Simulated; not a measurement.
# W2Cu2O8, PBE: a self-consistent calculation at fixed positions

Program: an electronic-structure code (development build), plane waves with its own PAW datasets. The cell matches entry 4000807 of the Crystallography Open Database, at 1.041 times its volume per atom.

## Input

Lengths are in Å, energies in eV and positions fractional. Keys for the starting density, mixing and convergence are left out.

```yaml
crystal:
  lattice:
    - [4.60278, 0.0, 0.0]
    - [0.015454, 5.534058, 0.0]
    - [0.28171, -0.044822, 5.038575]
  atoms:
    - { symbol: W, position: [0.0, 0.1867, 0.25] }
    - { symbol: W, position: [0.0, 0.8133, 0.75] }
    - { symbol: Cu, position: [0.5, 0.6701, 0.25] }
    - { symbol: Cu, position: [0.5, 0.3299, 0.75] }
    - { symbol: O, position: [0.253, 0.397, 0.3852] }
    - { symbol: O, position: [0.747, 0.397, 0.1148] }
    - { symbol: O, position: [0.747, 0.603, 0.6148] }
    - { symbol: O, position: [0.253, 0.603, 0.8852] }
    - { symbol: O, position: [0.226, 0.897, 0.4263] }
    - { symbol: O, position: [0.774, 0.897, 0.0737] }
    - { symbol: O, position: [0.774, 0.103, 0.5737] }
    - { symbol: O, position: [0.226, 0.103, 0.9263] }
kpoints:
  mp_grid: { grid: [4, 3, 4], shift: [0.0, 0.0, 0.0] }
magnetization:
  spin_polarized: false
scf:
  occupations: { method: fermi_dirac }
  lower_state_search: "off"
hamiltonian:
  pseudopotentials: { kind: paw }
  xc: pbe
basis:
  ecutwfc: 420
```

## Result

- Free energy: -38558.2300 eV per cell, -3213.1858 eV per atom (its zero depends on the PAW datasets)
- Energy extrapolated to zero smearing: -38558.1309 eV per cell
- Valence electrons: 114
- k-points at the start of the run: 26
- Spin: not polarised

Electrons near each atom are the smooth valence density's integral over a sphere (radii in Å: W 1.40, Cu 1.40, O 0.95). The spheres may overlap, only waves up to 11 Å⁻¹ are summed, and the values aren't ionic charges.

| Atom | Electrons |
|---|---|
| W 1 | 13.45 |
| W 2 | 13.45 |
| Cu 3 | 18.91 |
| Cu 4 | 18.91 |
| O 5 | 5.76 |
| O 6 | 5.76 |
| O 7 | 5.76 |
| O 8 | 5.76 |
| O 9 | 5.77 |
| O 10 | 5.77 |
| O 11 | 5.77 |
| O 12 | 5.77 |

Long-wave Fourier components of the smooth valence density, as its integral over the cell times exp(-iG·r), in electrons:

| h k l | d, Å | Re | Im |
|---|---|---|---|
| 0 1 0 | 5.534 | -8.02 | 0.00 |
| 1 0 0 | 4.596 | -10.3 | 0.00 |
| 0 1 -1 | 3.742 | -8.81 | 0.00 |
| 0 1 1 | 3.709 | 8.85 | 0.00 |
| 1 1 0 | 3.541 | 23.8 | 0.00 |
| 1 -1 0 | 3.530 | 23.7 | 0.00 |
| 1 -1 1 | 2.959 | 38.6 | 0.00 |
| 1 1 1 | 2.950 | -38.5 | 0.00 |
| 1 1 -1 | 2.848 | 34.9 | 0.00 |
| 1 -1 -1 | 2.827 | -34.7 | 0.00 |
| 0 2 0 | 2.767 | -14.9 | 0.00 |
| 0 0 2 | 2.519 | -26.6 | 0.00 |
| 0 2 -1 | 2.434 | 13.6 | 0.00 |
| 0 2 1 | 2.416 | -13.6 | 0.00 |

This state isn't known to be the ground state.
